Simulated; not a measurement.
# Pt2Ga3, r2SCAN: a self-consistent calculation at fixed positions

Program: an electronic-structure code (development build), plane waves with its own PAW datasets. The cell matches entry 7221119 of the Crystallography Open Database, at 0.982 times its volume per atom.

## Input

Lengths are in Å, energies in eV and positions fractional. Keys for the starting density, mixing and convergence are left out.

```yaml
crystal:
  lattice:
    - [4.19410606, 0.0, 0.0]
    - [-2.09705303, 3.63220518, 0.0]
    - [0.0, 0.0, 5.13827686]
  atoms:
    - { symbol: Pt, position: [0.3333, 0.6667, 0.16] }
    - { symbol: Pt, position: [0.6667, 0.3333, 0.84] }
    - { symbol: Ga, position: [0.0, 0.0, 0.0] }
    - { symbol: Ga, position: [0.3333, 0.6667, 0.633] }
    - { symbol: Ga, position: [0.6667, 0.3333, 0.367] }
kpoints:
  mp_grid: { grid: [5, 5, 4], shift: [0.0, 0.0, 0.0] }
magnetization:
  spin_polarized: false
scf:
  occupations: { method: gaussian, width: 0.172 }
  lower_state_search: "off"
hamiltonian:
  pseudopotentials: { kind: paw }
  xc: r2scan
basis:
  ecutwfc: 500
```

## Result

- Free energy: -36447.4868 eV per cell, -7289.4974 eV per atom (its zero depends on the PAW datasets)
- Energy extrapolated to zero smearing: -36447.4791 eV per cell
- Valence electrons: 75
- k-points at the start of the run: 33
- Spin: not polarised

Electrons near each atom are the smooth valence density's integral over a sphere (radii in Å: Pt 1.40, Ga 1.40). The spheres may overlap, only waves up to 11 Å⁻¹ are summed, and the values aren't ionic charges.

| Atom | Electrons |
|---|---|
| Pt 1 | 17.45 |
| Pt 2 | 17.45 |
| Ga 3 | 12.38 |
| Ga 4 | 12.25 |
| Ga 5 | 12.25 |

Long-wave Fourier components of the smooth valence density, as its integral over the cell times exp(-iG·r), in electrons:

| h k l | d, Å | Re | Im |
|---|---|---|---|
| 0 0 1 | 5.138 | 12.2 | 0.00 |
| 0 1 0 | 3.632 | -12.7 | 0.00 |
| 1 0 0 | 3.632 | -12.7 | 0.00 |
| 1 -1 0 | 3.632 | -12.7 | 0.00 |
| 0 1 1 | 2.966 | 13.6 | 0.00 |
| 0 1 -1 | 2.966 | 5.09 | 0.00 |
| 1 0 1 | 2.966 | 5.09 | 0.00 |
| 1 0 -1 | 2.966 | 13.6 | 0.00 |
| 1 -1 1 | 2.966 | 13.6 | 0.00 |
| 1 -1 -1 | 2.966 | 5.09 | 0.00 |
| 0 0 2 | 2.569 | -1.31 | 0.00 |
| 0 1 2 | 2.098 | 34.0 | 0.00 |
| 0 1 -2 | 2.098 | -12.2 | 0.00 |
| 1 0 2 | 2.098 | -12.2 | 0.00 |

This state isn't known to be the ground state.
